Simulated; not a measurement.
# K2NaF6Mo, r2SCAN: a self-consistent calculation at fixed positions

Program: an electronic-structure code (development build), plane waves with its own PAW datasets. The cell is a slab in vacuum. It was generated, and needn't be a real material.

## Input

Lengths are in Å, energies in eV and positions fractional. Keys for the starting density, mixing and convergence are left out.

```yaml
crystal:
  lattice:
    - [5.978733, 0.0, 0.0]
    - [2.965954, -5.136572, 0.0]
    - [0.0, 0.0, 19.75310972]
  atoms:
    - { symbol: K, position: [0.553709, 0.547962, 0.58704978] }
    - { symbol: K, position: [0.863402, 0.866048, 0.46864894] }
    - { symbol: Na, position: [0.570334, 0.509907, 0.40861458] }
    - { symbol: F, position: [0.364031, 0.375033, 0.46716074] }
    - { symbol: F, position: [0.543601, 0.021339, 0.59138542] }
    - { symbol: F, position: [0.048992, 0.048119, 0.58277519] }
    - { symbol: F, position: [0.895554, 0.378063, 0.47130466] }
    - { symbol: F, position: [0.072604, 0.513738, 0.58277347] }
    - { symbol: F, position: [0.36658, 0.901078, 0.47160471] }
    - { symbol: Mo, position: [0.183645, 0.227403, 0.52507328] }
kpoints:
  mp_grid: { grid: [4, 4, 1], shift: [0.0, 0.0, 0.0] }
magnetization:
  spin_polarized: false
scf:
  occupations: { method: fermi_dirac }
hamiltonian:
  pseudopotentials: { kind: paw }
  xc: r2scan
basis:
  ecutwfc: 500
efield:
  axis: 3
  dipole_correction: true
```

## Result

- Free energy: -14406.3856 eV per cell, -1440.6386 eV per atom (its zero depends on the PAW datasets)
- Energy extrapolated to zero smearing: -14406.1786 eV per cell
- Valence electrons: 83
- k-points at the start of the run: 10
- Spin: not polarised

Electrons near each atom are the smooth valence density's integral over a sphere (radii in Å: K 1.40, Na 1.40, F 0.96, Mo 1.40). The spheres may overlap, only waves up to 11 Å⁻¹ are summed, and the values aren't ionic charges.

| Atom | Electrons |
|---|---|
| K 1 | 7.79 |
| K 2 | 7.80 |
| Na 3 | 8.39 |
| F 4 | 6.76 |
| F 5 | 6.68 |
| F 6 | 6.73 |
| F 7 | 6.84 |
| F 8 | 6.77 |
| F 9 | 6.76 |
| Mo 10 | 13.32 |

Long-wave Fourier components of the smooth valence density, as the integral over the cell of the density times exp(-iG·r), in electrons:

| h k l | d, Å | Re | Im |
|---|---|---|---|
| 0 0 1 | 19.753 | -75.7 | 7.07 |
| 0 0 2 | 9.877 | 56.3 | -11.2 |
| 0 0 3 | 6.584 | -31.4 | 10.3 |
| 1 0 0 | 5.178 | -2.40 | -8.00 |
| 1 1 0 | 5.157 | -6.25 | -10.9 |
| 0 1 0 | 5.137 | -5.77 | -10.6 |
| 1 0 1 | 5.008 | 4.40 | 11.8 |
| 1 0 -1 | 5.008 | -2.37 | 4.77 |
| 1 1 1 | 4.990 | 6.94 | 4.91 |
| 1 1 -1 | 4.990 | 6.74 | 15.0 |
| 0 1 1 | 4.971 | 6.58 | 14.9 |
| 0 1 -1 | 4.971 | 2.71 | 5.97 |
| 0 0 4 | 4.938 | 7.92 | -4.23 |
| 1 0 2 | 4.586 | -3.53 | -15.2 |

This state isn't known to be the ground state.
